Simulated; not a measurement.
# EuF3Rb, LDA +U with spin-orbit coupling: a self-consistent calculation at fixed positions

Program: an electronic-structure code (development build), plane waves with its own PAW datasets. The cell is a known structure type with other elements put in, at an estimated volume. It was generated, and needn't be a real material.

## Input

Lengths are in Å, energies in eV and positions fractional. Keys for the starting density, mixing and convergence are left out.

```yaml
crystal:
  lattice:
    - [4.99849203, 0.0, 0.0]
    - [0.0, 4.99849203, 0.0]
    - [0.0, 0.0, 4.99849203]
  atoms:
    - { symbol: Eu, position: [0.0, 0.0, 0.0] }
    - { symbol: F, position: [0.5, 0.0, 0.0] }
    - { symbol: F, position: [0.0, 0.5, 0.0] }
    - { symbol: F, position: [0.0, 0.0, 0.5] }
    - { symbol: Rb, position: [0.5, 0.5, 0.5] }
kpoints:
  mp_grid: { grid: [4, 4, 4], shift: [0.5, 0.5, 0.5] }
magnetization:
  noncollinear: true
  spin_orbit: true
scf:
  occupations: { method: fermi_dirac, width: 0.0537 }
hamiltonian:
  pseudopotentials: { kind: paw_fr }
  xc: lda
  hubbard:
    projectors: all-electron-ortho-atomic
    sites: [{ species: Eu, l: f, u: 7.94, j: 0.52 }]
basis:
  ecutwfc: 420
```

## Result

- Free energy: -14128.9361 eV per cell, -2825.7872 eV per atom (its zero depends on the PAW datasets)
- Energy extrapolated to zero smearing: -14128.8951 eV per cell
- Valence electrons: 47
- k-points at the start of the run: 32 (the crystal's symmetry wasn't imposed)
- Spin: spinor wavefunctions, with every site's spin moment under 0.01 μB

Electrons near each atom are the smooth valence density's integral over a sphere (radii in Å: Eu 1.40, F 0.96, Rb 1.40). The spheres may overlap, only waves up to 11 Å⁻¹ are summed, and the values aren't ionic charges.

| Atom | Electrons |
|---|---|
| Eu 1 | 14.49 |
| F 2 | 6.63 |
| F 3 | 6.63 |
| F 4 | 6.63 |
| Rb 5 | 7.42 |

Eigenvalues of the Hubbard occupation matrices (spin and orbital together):

- Eu 1 4f: 0.00 0.00 0.00 0.00 0.00 0.00 0.22 0.22 1.00 1.00 1.00 1.00 1.00 1.00

Long-wave Fourier components of the smooth valence density, as its integral over the cell times exp(-iG·r), in electrons:

| h k l | d, Å | Re | Im |
|---|---|---|---|
| 0 0 1 | 4.998 | 13.2 | 0.00 |
| 0 1 0 | 4.998 | 13.2 | 0.00 |
| 1 0 0 | 4.998 | 13.2 | 0.00 |
| 0 1 1 | 3.534 | 9.88 | 0.00 |
| 0 1 -1 | 3.534 | 9.88 | 0.00 |
| 1 0 1 | 3.534 | 9.88 | 0.00 |
| 1 0 -1 | 3.534 | 9.88 | 0.00 |
| 1 1 0 | 3.534 | 9.88 | 0.00 |
| 1 -1 0 | 3.534 | 9.88 | 0.00 |
| 1 1 1 | 2.886 | -10.8 | 0.00 |
| 1 1 -1 | 2.886 | -10.8 | 0.00 |
| 1 -1 1 | 2.886 | -10.8 | 0.00 |
| 1 -1 -1 | 2.886 | -10.8 | 0.00 |
| 0 0 2 | 2.499 | 25.9 | 0.00 |

A later search on this cell and these settings reached a state 1058 meV per atom lower, so the state above isn't the ground state.
